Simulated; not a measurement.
# O3LaV, a composed functional: a self-consistent calculation at fixed positions

Program: an electronic-structure code (development build), plane waves with its own PAW datasets. The cell is strained, with displaced atoms. It was generated, and needn't be a real material.

## Input

Lengths are in Å, energies in eV and positions fractional. Keys for the starting density, mixing and convergence are left out.

```yaml
crystal:
  lattice:
    - [3.895884, -0.025285, -0.025279]
    - [-0.025285, 3.971984, 0.029005]
    - [-0.025279, 0.029005, 3.944566]
  atoms:
    - { symbol: O, position: [0.512968, 0.504179, 0.999307] }
    - { symbol: O, position: [0.008037, 0.492741, 0.493812] }
    - { symbol: O, position: [0.495003, 0.994735, 0.49975] }
    - { symbol: La, position: [0.002849, 0.991113, 0.001614] }
    - { symbol: V, position: [0.498044, 0.507368, 0.49814], spin: 2.0 }
kpoints:
  mp_grid: { grid: [5, 5, 5], shift: [0, 0, 0] }
magnetization:
  spin_polarized: true
scf:
  occupations: { method: fermi_dirac }
hamiltonian:
  pseudopotentials: { kind: paw }
  xc: { exchange: pbesol, correlation: pbesol, exx: { coeff: 0.119 } }
basis:
  ecutwfc: 420
```

## Result

- Free energy: -10755.4891 eV per cell, -2151.0978 eV per atom (its zero depends on the PAW datasets)
- Energy extrapolated to zero smearing: -10755.4756 eV per cell
- Valence electrons: 42
- k-points at the start of the run: 63
- Spin: collinear
- Total spin moment of the cell: about 2.0 μB

Electrons near each atom are the smooth valence density's integral over a sphere (radii in Å: O 0.95, La 1.40, V 1.40). The spheres may overlap, only waves up to 11 Å⁻¹ are summed, and the values aren't ionic charges. The spin moments are the program's own, from other spheres that don't overlap.

| Atom | Electrons | Spin moment, μB |
|---|---|---|
| O 1 | 5.72 | 0.01 |
| O 2 | 5.73 | -0.03 |
| O 3 | 5.72 | 0.03 |
| La 4 | 8.04 | 0.05 |
| V 5 | 13.24 | 1.37 |

Long-wave Fourier components of the smooth valence density, as the integral over the cell of the density times exp(-iG·r), in electrons:

| h k l | d, Å | Re | Im |
|---|---|---|---|
| 0 1 0 | 3.971 | -9.05 | 0.86 |
| 0 0 1 | 3.944 | -9.09 | -0.36 |
| 1 0 0 | 3.895 | -9.14 | -0.23 |
| 0 1 1 | 2.819 | 7.10 | 0.20 |
| 1 -1 0 | 2.799 | 7.06 | 0.39 |
| 1 0 -1 | 2.789 | 7.08 | 0.87 |
| 0 1 -1 | 2.778 | 6.96 | -0.20 |
| 1 1 0 | 2.763 | 6.91 | -0.85 |
| 1 0 1 | 2.754 | 6.92 | 0.62 |
| 1 -1 -1 | 2.304 | 6.42 | -1.18 |
| 1 1 1 | 2.264 | 6.22 | 0.19 |
| 1 1 -1 | 2.262 | 6.21 | 0.07 |
| 1 -1 1 | 2.262 | 6.23 | -1.03 |
| 0 2 0 | 1.986 | 15.8 | -0.05 |

This state isn't known to be the ground state. A hybrid can settle in a wrong state on a partly filled d or f shell, so these values are doubtful.
